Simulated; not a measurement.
# KNi, PBE: a self-consistent calculation at fixed positions

Program: an electronic-structure code (development build), plane waves with its own PAW datasets. The cell is a known structure type with other elements put in, then strained and with its atoms displaced. It was generated, and needn't be a real material.

## Input

Lengths are in Å, energies in eV and positions fractional. Keys for the starting density, mixing and convergence are left out.

```yaml
crystal:
  lattice:
    - [3.377952, 0.032018, -0.017597]
    - [0.032018, 3.344059, 0.013366]
    - [-0.017597, 0.013366, 3.299963]
  atoms:
    - { symbol: K, position: [0.49845, 0.561123, 0.513212] }
    - { symbol: Ni, position: [0.991662, 0.023819, 0.991761] }
kpoints:
  mp_grid: { grid: [5, 5, 6], shift: [0.5, 0.0, 0.0] }
magnetization:
  spin_polarized: false
scf:
  occupations: { method: fermi_dirac }
  lower_state_search: "off"
hamiltonian:
  pseudopotentials: { kind: paw }
  xc: pbe
basis:
  ecutwfc: 420
```

## Result

- Free energy: -7374.7849 eV per cell, -3687.3925 eV per atom (its zero depends on the PAW datasets)
- Energy extrapolated to zero smearing: -7374.7539 eV per cell
- Valence electrons: 27
- k-points at the start of the run: 76
- Spin: not polarised

Electrons near each atom are the smooth valence density's integral over a sphere (radii in Å: K 1.40, Ni 1.38). The spheres may overlap, only waves up to 11 Å⁻¹ are summed, and the values aren't ionic charges.

| Atom | Electrons |
|---|---|
| K 1 | 8.07 |
| Ni 2 | 17.29 |

Long-wave Fourier components of the smooth valence density, as its integral over the cell times exp(-iG·r), in electrons:

| h k l | d, Å | Re | Im |
|---|---|---|---|
| 1 0 0 | 3.377 | 8.81 | 0.70 |
| 0 1 0 | 3.344 | 9.06 | -0.08 |
| 0 0 1 | 3.300 | 8.79 | 1.18 |
| 1 1 0 | 2.399 | 15.6 | -2.60 |
| 1 0 -1 | 2.373 | 15.8 | 0.36 |
| 0 1 1 | 2.358 | 15.3 | -2.89 |
| 1 -1 0 | 2.354 | 15.2 | 3.86 |
| 1 0 1 | 2.348 | 15.6 | 0.96 |
| 0 1 -1 | 2.339 | 15.2 | -3.49 |
| 1 1 -1 | 1.942 | 7.50 | -0.72 |
| 1 1 1 | 1.939 | 7.76 | 0.77 |
| 1 -1 -1 | 1.928 | 7.66 | 0.26 |
| 1 -1 1 | 1.904 | 7.23 | 1.72 |
| 2 0 0 | 1.689 | 11.0 | 0.98 |

This state isn't known to be the ground state.
